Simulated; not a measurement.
# N2Br2H8, a composed functional: a self-consistent calculation at fixed positions

Program: an electronic-structure code (development build), plane waves with its own PAW datasets. The cell is a known structure type with other elements put in, at an estimated volume, with no exact symmetry. It was generated, and needn't be a real material.

## Input

Lengths are in Å, energies in eV and positions fractional. Keys for the starting density, mixing and convergence are left out.

```yaml
crystal:
  lattice:
    - [5.8974175, 6.196e-05, 0.00012292]
    - [6.196e-05, 5.89778725, -0.00063057]
    - [8.794e-05, -0.00044769, 4.18746169]
  atoms:
    - { symbol: "N", position: [0.993962, 0.983928, 0.999556] }
    - { symbol: "N", position: [0.500919, 0.499627, 0.965323] }
    - { symbol: Br, position: [0.017129, 0.504814, 0.478035] }
    - { symbol: Br, position: [0.503113, 0.008159, 0.535495] }
    - { symbol: H, position: [0.000523, 0.152252, 0.177295] }
    - { symbol: H, position: [0.340904, 0.513317, 0.118972] }
    - { symbol: H, position: [0.019924, 0.84401, 0.174555] }
    - { symbol: H, position: [0.656976, 0.503888, 0.149663] }
    - { symbol: H, position: [0.493221, 0.360953, 0.853107] }
    - { symbol: H, position: [0.847934, 0.992373, 0.877018] }
    - { symbol: H, position: [0.48917, 0.629301, 0.890473] }
    - { symbol: H, position: [0.154708, 0.992259, 0.842884] }
kpoints:
  mp_grid: { grid: [3, 3, 4], shift: [0.5, 0.5, 0.0] }
magnetization:
  spin_polarized: false
scf:
  occupations: { method: fermi_dirac, width: 0.0634 }
  lower_state_search: "off"
hamiltonian:
  pseudopotentials: { kind: paw }
  xc: { exchange: slater, correlation: vwn5 }
basis:
  ecutwfc: 420
```

## Result

- Free energy: -6264.9152 eV per cell, -522.0763 eV per atom (its zero depends on the PAW datasets)
- Energy extrapolated to zero smearing: -6264.9152 eV per cell
- Valence electrons: 32
- k-points at the start of the run: 19
- Spin: not polarised

Electrons near each atom are the smooth valence density's integral over a sphere (radii in Å: N 1.02, Br 1.40, H 0.66). The spheres may overlap, only waves up to 11 Å⁻¹ are summed, and the values aren't ionic charges.

| Atom | Electrons |
|---|---|
| N 1 | 5.32 |
| N 2 | 5.68 |
| Br 3 | 6.03 |
| Br 4 | 6.05 |
| H 5 | 0.61 |
| H 6 | 0.72 |
| H 7 | 0.77 |
| H 8 | 0.64 |
| H 9 | 1.07 |
| H 10 | 0.95 |
| H 11 | 1.38 |
| H 12 | 0.71 |

Long-wave Fourier components of the smooth valence density, as its integral over the cell times exp(-iG·r), in electrons:

| h k l | d, Å | Re | Im |
|---|---|---|---|
| 0 1 0 | 5.898 | -0.14 | 0.46 |
| 1 0 0 | 5.897 | -0.05 | -0.51 |
| 0 0 1 | 4.188 | 2.47 | 1.10 |
| 1 1 0 | 4.170 | 2.41 | 1.53 |
| 1 -1 0 | 4.170 | 2.22 | -0.10 |
| 0 1 -1 | 3.415 | -0.32 | -0.48 |
| 1 0 1 | 3.414 | -0.21 | -2.59 |
| 1 0 -1 | 3.414 | -0.23 | 3.38 |
| 0 1 1 | 3.414 | -0.06 | 1.66 |
| 1 -1 1 | 2.955 | 13.8 | 0.42 |
| 1 1 -1 | 2.955 | 13.8 | -0.51 |
| 1 1 1 | 2.955 | 13.6 | 0.46 |
| 1 -1 -1 | 2.955 | 13.6 | -0.76 |
| 0 2 0 | 2.949 | 13.8 | 0.20 |

This state isn't known to be the ground state.
